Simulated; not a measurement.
# P2Cu3K3, a composed functional: a self-consistent calculation at fixed positions

Program: an electronic-structure code (development build), plane waves with its own PAW datasets. The cell matches entry 7221376 of the Crystallography Open Database, at 1.016 times its volume per atom.

## Input

Lengths are in Å, energies in eV and positions fractional. Keys for the starting density, mixing and convergence are left out.

```yaml
crystal:
  lattice:
    - [2.874753, 4.979212, 0.0]
    - [-2.874753, 4.979212, 0.0]
    - [0.0, -3.319475, 6.677598]
  atoms:
    - { symbol: P, position: [0.7434, 0.7434, 0.2302] }
    - { symbol: P, position: [0.2566, 0.2566, 0.7698] }
    - { symbol: Cu, position: [0.5, 0.5, 0.0] }
    - { symbol: Cu, position: [0.0, 0.5, 0.0] }
    - { symbol: Cu, position: [0.5, 0.0, 0.0] }
    - { symbol: K, position: [0.5, 0.5, 0.5] }
    - { symbol: K, position: [0.0925, 0.0925, 0.2775] }
    - { symbol: K, position: [0.9075, 0.9075, 0.7225] }
kpoints:
  mp_grid: { grid: [2, 2, 2], shift: [0, 0, 0] }
magnetization:
  spin_polarized: false
scf:
  occupations: { method: fermi_dirac, width: 0.0448 }
hamiltonian:
  pseudopotentials: { kind: paw }
  xc:
    exchange: pbe
    correlation: pbe
    exx: { coeff: 0.117, omega: 0.112 }
basis:
  ecutwfc: 420
```

## Result

The hybrid ran on the mesh above. Its free energy and density were then corrected to a 4×4×3 mesh, by adding the change that a PBE run showed between the two meshes.

- Free energy: -26003.4616 eV per cell, -3250.4327 eV per atom (its zero depends on the PAW datasets)
- Valence electrons: 94
- k-points at the start of the run: 4
- Spin: not polarised

Electrons near each atom are the smooth valence density's integral over a sphere (radii in Å: P 1.39, Cu 1.40, K 1.40). The spheres may overlap, only waves up to 11 Å⁻¹ are summed, and the values aren't ionic charges.

| Atom | Electrons |
|---|---|
| P 1 | 4.64 |
| P 2 | 4.64 |
| Cu 3 | 18.55 |
| Cu 4 | 18.55 |
| Cu 5 | 18.55 |
| K 6 | 7.81 |
| K 7 | 7.85 |
| K 8 | 7.85 |

Long-wave Fourier components of the smooth valence density, as its integral over the cell times exp(-iG·r), in electrons:

| h k l | d, Å | Re | Im |
|---|---|---|---|
| 0 0 1 | 6.678 | 44.4 | 0.00 |
| 1 1 -1 | 4.832 | -12.6 | 0.00 |
| 0 1 0 | 4.832 | -12.6 | 0.00 |
| 1 0 0 | 4.832 | -12.6 | 0.00 |
| 0 1 -1 | 4.459 | -11.5 | 0.00 |
| 1 0 -1 | 4.459 | -11.5 | 0.00 |
| 1 1 0 | 4.459 | -11.5 | 0.00 |
| 0 1 1 | 3.531 | -12.8 | 0.00 |
| 1 0 1 | 3.531 | -12.8 | 0.00 |
| 1 1 -2 | 3.531 | -12.8 | 0.00 |
| 0 0 2 | 3.339 | 36.3 | 0.00 |
| 0 1 -2 | 3.122 | -30.9 | 0.00 |
| 1 0 -2 | 3.122 | -30.9 | 0.00 |
| 1 1 1 | 3.122 | -30.9 | 0.00 |

This state isn't known to be the ground state.
